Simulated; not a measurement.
# N4Ni2, PBE with spin-orbit coupling: a self-consistent calculation at fixed positions

Program: an electronic-structure code (development build), plane waves with its own PAW datasets. The cell is a known structure type with other elements put in, at an estimated volume. It was generated, and needn't be a real material.

## Input

Lengths are in Å, energies in eV and positions fractional. Keys for the starting density, mixing and convergence are left out.

```yaml
crystal:
  lattice:
    - [4.43696983, 0.0, 0.0]
    - [0.0, 4.43696983, 0.0]
    - [0.0, 0.0, 2.94252059]
  atoms:
    - { symbol: "N", position: [0.30369, 0.30369, 0.0] }
    - { symbol: "N", position: [0.19631, 0.80369, 0.5] }
    - { symbol: "N", position: [0.69631, 0.69631, 0.0] }
    - { symbol: "N", position: [0.80369, 0.19631, 0.5] }
    - { symbol: Ni, position: [0.0, 0.0, 0.0], spin: 2, spin_axis: [0.0, 0.0, 1.0] }
    - { symbol: Ni, position: [0.5, 0.5, 0.5], spin: 2, spin_axis: [0.0, 0.0, 1.0] }
kpoints:
  mp_grid: { grid: [4, 4, 6], shift: [0.5, 0.5, 0.5] }
magnetization:
  noncollinear: true
  spin_orbit: true
scf:
  occupations: { method: fermi_dirac, width: 0.0971 }
hamiltonian:
  pseudopotentials: { kind: paw_fr }
  xc: pbe
total_charge: -2
basis:
  ecutwfc: 420
```

## Result

- Free energy: -13186.7259 eV per cell, -2197.7876 eV per atom (its zero depends on the PAW datasets)
- Energy extrapolated to zero smearing: -13186.6776 eV per cell
- Valence electrons: 58
- k-points at the start of the run: 9
- Spin: spinor wavefunctions
- Total spin moment of the cell: about (0.0, 0.0, 2.4) μB

Electrons near each atom are the smooth valence density's integral over a sphere (radii in Å: N 1.02, Ni 1.38). The spheres may overlap, only waves up to 11 Å⁻¹ are summed, and the values aren't ionic charges. The spin moments are the program's own, under a smooth weight round each atom that overlaps its neighbours', so an atom can show some of a neighbour's spin and they needn't add up to the total.

| Atom | Electrons | Spin moment (x, y, z), μB |
|---|---|---|
| N 1 | 4.88 | 0.00, 0.00, 0.49 |
| N 2 | 4.88 | 0.00, 0.00, 0.49 |
| N 3 | 4.88 | 0.00, 0.00, 0.49 |
| N 4 | 4.88 | 0.00, 0.00, 0.49 |
| Ni 5 | 19.22 | 0.00, 0.00, 0.27 |
| Ni 6 | 19.22 | 0.00, 0.00, 0.27 |

Long-wave Fourier components of the smooth valence density, as its integral over the cell times exp(-iG·r), in electrons:

| h k l | d, Å | Re | Im |
|---|---|---|---|
| 1 1 0 | 3.137 | 29.0 | 0.00 |
| 1 -1 0 | 3.137 | 29.0 | 0.00 |
| 0 1 1 | 2.452 | 20.6 | 0.00 |
| 0 1 -1 | 2.452 | 20.6 | 0.00 |
| 1 0 1 | 2.452 | 20.6 | 0.00 |
| 1 0 -1 | 2.452 | 20.6 | 0.00 |
| 0 2 0 | 2.219 | 15.1 | 0.00 |
| 2 0 0 | 2.219 | 15.1 | 0.00 |
| 1 1 1 | 2.146 | -8.22 | 0.00 |
| 1 1 -1 | 2.146 | -8.22 | 0.00 |
| 1 -1 1 | 2.146 | 8.22 | 0.00 |
| 1 -1 -1 | 2.146 | 8.22 | 0.00 |
| 1 2 0 | 1.984 | 4.83 | 0.00 |
| 1 -2 0 | 1.984 | -4.83 | 0.00 |

This state isn't known to be the ground state.
